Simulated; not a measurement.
# SmO6MoBa2, PBE: a self-consistent calculation at fixed positions

Program: an electronic-structure code (development build), plane waves with its own PAW datasets. The cell is strained, with displaced atoms. It was generated, and needn't be a real material.

## Input

Lengths are in Å, energies in eV and positions fractional. Keys for the starting density, mixing and convergence are left out.

```yaml
crystal:
  lattice:
    - [0.061422, 5.886862, 0.092918]
    - [5.684099, 0.061422, -0.040842]
    - [2.901742, 2.908208, -4.320089]
  atoms:
    - { symbol: Sm, position: [0.49659, 0.508545, 0.984121] }
    - { symbol: O, position: [0.236162, 0.235039, 0.524214] }
    - { symbol: O, position: [0.773294, 0.768151, 0.446152] }
    - { symbol: Mo, position: [0.00309, 0.999472, 0.994554] }
    - { symbol: Ba, position: [0.749156, 0.254012, 0.481935] }
    - { symbol: Ba, position: [0.267159, 0.760333, 0.478091] }
    - { symbol: O, position: [0.212778, 0.214535, 0.039173] }
    - { symbol: O, position: [0.200954, 0.771743, 0.020602] }
    - { symbol: O, position: [0.768545, 0.771657, 0.983893] }
    - { symbol: O, position: [0.753609, 0.249943, 0.989315] }
kpoints:
  mp_grid: { grid: [4, 4, 4], shift: [0.5, 0.0, 0.0] }
magnetization:
  spin_polarized: false
scf:
  occupations: { method: fermi_dirac }
  lower_state_search: "off"
hamiltonian:
  pseudopotentials: { kind: paw }
  xc: pbe
basis:
  ecutwfc: 420
```

## Result

- Free energy: -28511.2306 eV per cell, -2851.1231 eV per atom (its zero depends on the PAW datasets)
- Energy extrapolated to zero smearing: -28510.8599 eV per cell
- Valence electrons: 86
- k-points at the start of the run: 32
- Spin: not polarised

Electrons near each atom are the smooth valence density's integral over a sphere (radii in Å: Sm 1.40, O 0.95, Mo 1.40, Ba 1.40). The spheres may overlap, only waves up to 11 Å⁻¹ are summed, and the values aren't ionic charges.

| Atom | Electrons |
|---|---|
| Sm 1 | 14.13 |
| O 2 | 5.67 |
| O 3 | 5.71 |
| Mo 4 | 13.92 |
| Ba 5 | 7.39 |
| Ba 6 | 7.39 |
| O 7 | 5.74 |
| O 8 | 5.87 |
| O 9 | 5.72 |
| O 10 | 5.73 |

Long-wave Fourier components of the smooth valence density, as its integral over the cell times exp(-iG·r), in electrons:

| h k l | d, Å | Re | Im |
|---|---|---|---|
| 1 0 0 | 4.944 | 2.72 | -0.04 |
| 1 0 1 | 4.803 | 1.23 | -1.01 |
| 0 1 1 | 4.787 | 1.76 | -0.26 |
| 0 1 0 | 4.725 | 2.54 | 0.62 |
| 0 0 1 | 4.344 | 20.9 | -2.02 |
| 1 1 1 | 4.132 | 20.7 | 1.33 |
| 1 -1 0 | 4.044 | 21.1 | -1.48 |
| 1 1 0 | 3.011 | 14.8 | -0.91 |
| 1 -1 -1 | 3.008 | 14.9 | -1.83 |
| 1 1 2 | 2.977 | 14.0 | 2.11 |
| 2 0 1 | 2.942 | 14.2 | -0.96 |
| 1 -1 1 | 2.914 | 13.5 | -0.38 |
| 0 2 1 | 2.841 | 13.3 | 2.38 |
| 1 0 -1 | 2.631 | 1.33 | 1.24 |

This state isn't known to be the ground state.
